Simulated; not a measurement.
# W, a composed functional: a self-consistent calculation at fixed positions

Program: an electronic-structure code (development build), plane waves with its own PAW datasets. The cell matches entry 9006510 of the Crystallography Open Database, at 1.039 times its volume per atom.

## Input

Lengths are in Å, energies in eV and positions fractional. Keys for the starting density, mixing and convergence are left out.

```yaml
crystal:
  lattice:
    - [-1.63743405, 1.63743405, 1.63743405]
    - [1.63743405, -1.63743405, 1.63743405]
    - [1.63743405, 1.63743405, -1.63743405]
  atoms:
    - { symbol: W, position: [0.0, 0.0, 0.0] }
kpoints:
  mp_grid: { grid: [8, 8, 8], shift: [0.0, 0.0, 0.0] }
magnetization:
  spin_polarized: false
scf:
  occupations: { method: fermi_dirac, width: 0.012 }
  lower_state_search: "off"
hamiltonian:
  pseudopotentials: { kind: paw }
  xc: { exchange: rpbe, correlation: pbe }
basis:
  ecutwfc: 420
```

## Result

- Free energy: -10397.4853 eV per cell, -10397.4853 eV per atom (its zero depends on the PAW datasets)
- Energy extrapolated to zero smearing: -10397.4853 eV per cell
- Valence electrons: 14
- k-points at the start of the run: 29
- Spin: not polarised

Electrons near each atom are the smooth valence density's integral over a sphere (radii in Å: W 1.40). The spheres may overlap, only waves up to 11 Å⁻¹ are summed, and the values aren't ionic charges.

| Atom | Electrons |
|---|---|
| W 1 | 12.40 |

Long-wave Fourier components of the smooth valence density, as its integral over the cell times exp(-iG·r), in electrons:

| h k l | d, Å | Re | Im |
|---|---|---|---|
| 0 0 1 | 2.316 | 5.05 | 0.00 |
| 0 1 0 | 2.316 | 5.05 | 0.00 |
| 0 1 -1 | 2.316 | 5.05 | 0.00 |
| 1 0 0 | 2.316 | 5.05 | 0.00 |
| 1 0 -1 | 2.316 | 5.05 | 0.00 |
| 1 -1 0 | 2.316 | 5.05 | 0.00 |
| 1 1 -1 | 1.637 | 2.36 | 0.00 |
| 1 -1 1 | 1.637 | 2.36 | 0.00 |
| 1 -1 -1 | 1.637 | 2.36 | 0.00 |
| 0 1 1 | 1.337 | 1.20 | 0.00 |
| 0 1 -2 | 1.337 | 1.20 | 0.00 |
| 1 0 1 | 1.337 | 1.20 | 0.00 |
| 1 0 -2 | 1.337 | 1.20 | 0.00 |
| 1 -2 0 | 1.337 | 1.20 | 0.00 |

This state isn't known to be the ground state.
